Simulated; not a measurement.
# Si2Ru3Sm, PBE: a self-consistent calculation at fixed positions

Program: an electronic-structure code (development build), plane waves with its own PAW datasets. The cell is a known structure type with other elements put in, then strained and with its atoms displaced. It was generated, and needn't be a real material.

## Input

Lengths are in Å, energies in eV and positions fractional. Keys for the starting density, mixing and convergence are left out.

```yaml
crystal:
  lattice:
    - [5.939285, -0.048116, 0.054159]
    - [-3.011312, 5.223492, -0.008003]
    - [0.02932, 0.011925, 3.223054]
  atoms:
    - { symbol: Si, position: [0.345642, 0.675287, 0.980083] }
    - { symbol: Si, position: [0.658966, 0.333865, 0.019995] }
    - { symbol: Ru, position: [0.502629, 0.994007, 0.498202] }
    - { symbol: Ru, position: [0.514237, 0.521513, 0.50217] }
    - { symbol: Ru, position: [0.997786, 0.496418, 0.503242] }
    - { symbol: Sm, position: [0.997013, 0.007873, 0.010842] }
kpoints:
  mp_grid: { grid: [4, 4, 6], shift: [0.0, 0.0, 0.5] }
magnetization:
  spin_polarized: false
scf:
  occupations: { method: fermi_dirac }
  lower_state_search: "off"
hamiltonian:
  pseudopotentials: { kind: paw }
  xc: pbe
basis:
  ecutwfc: 420
```

## Result

- Free energy: -27150.9978 eV per cell, -4525.1663 eV per atom (its zero depends on the PAW datasets)
- Energy extrapolated to zero smearing: -27150.5911 eV per cell
- Valence electrons: 72
- k-points at the start of the run: 48
- Spin: not polarised

Electrons near each atom are the smooth valence density's integral over a sphere (radii in Å: Si 1.40, Ru 1.40, Sm 1.40). The spheres may overlap, only waves up to 11 Å⁻¹ are summed, and the values aren't ionic charges.

| Atom | Electrons |
|---|---|
| Si 1 | 4.37 |
| Si 2 | 4.19 |
| Ru 3 | 15.47 |
| Ru 4 | 15.48 |
| Ru 5 | 15.38 |
| Sm 6 | 13.65 |

Long-wave Fourier components of the smooth valence density, as its integral over the cell times exp(-iG·r), in electrons:

| h k l | d, Å | Re | Im |
|---|---|---|---|
| 0 1 0 | 5.199 | -3.23 | 1.47 |
| 1 -1 0 | 5.193 | -3.30 | 2.30 |
| 1 0 0 | 5.121 | -3.63 | 1.88 |
| 0 0 1 | 3.223 | -19.1 | -0.39 |
| 1 -2 0 | 3.015 | 1.10 | -0.04 |
| 1 1 0 | 2.972 | 0.66 | -3.05 |
| 2 -1 0 | 2.969 | 0.84 | 0.42 |
| 1 -1 1 | 2.753 | 15.8 | -0.94 |
| 1 0 1 | 2.752 | 16.0 | -1.29 |
| 0 1 1 | 2.748 | 15.6 | -2.64 |
| 0 1 -1 | 2.730 | 16.0 | -0.75 |
| 1 -1 -1 | 2.723 | 16.0 | 0.06 |
| 1 0 -1 | 2.704 | 15.4 | -0.51 |
| 0 2 0 | 2.599 | 31.2 | -1.87 |

This state isn't known to be the ground state.
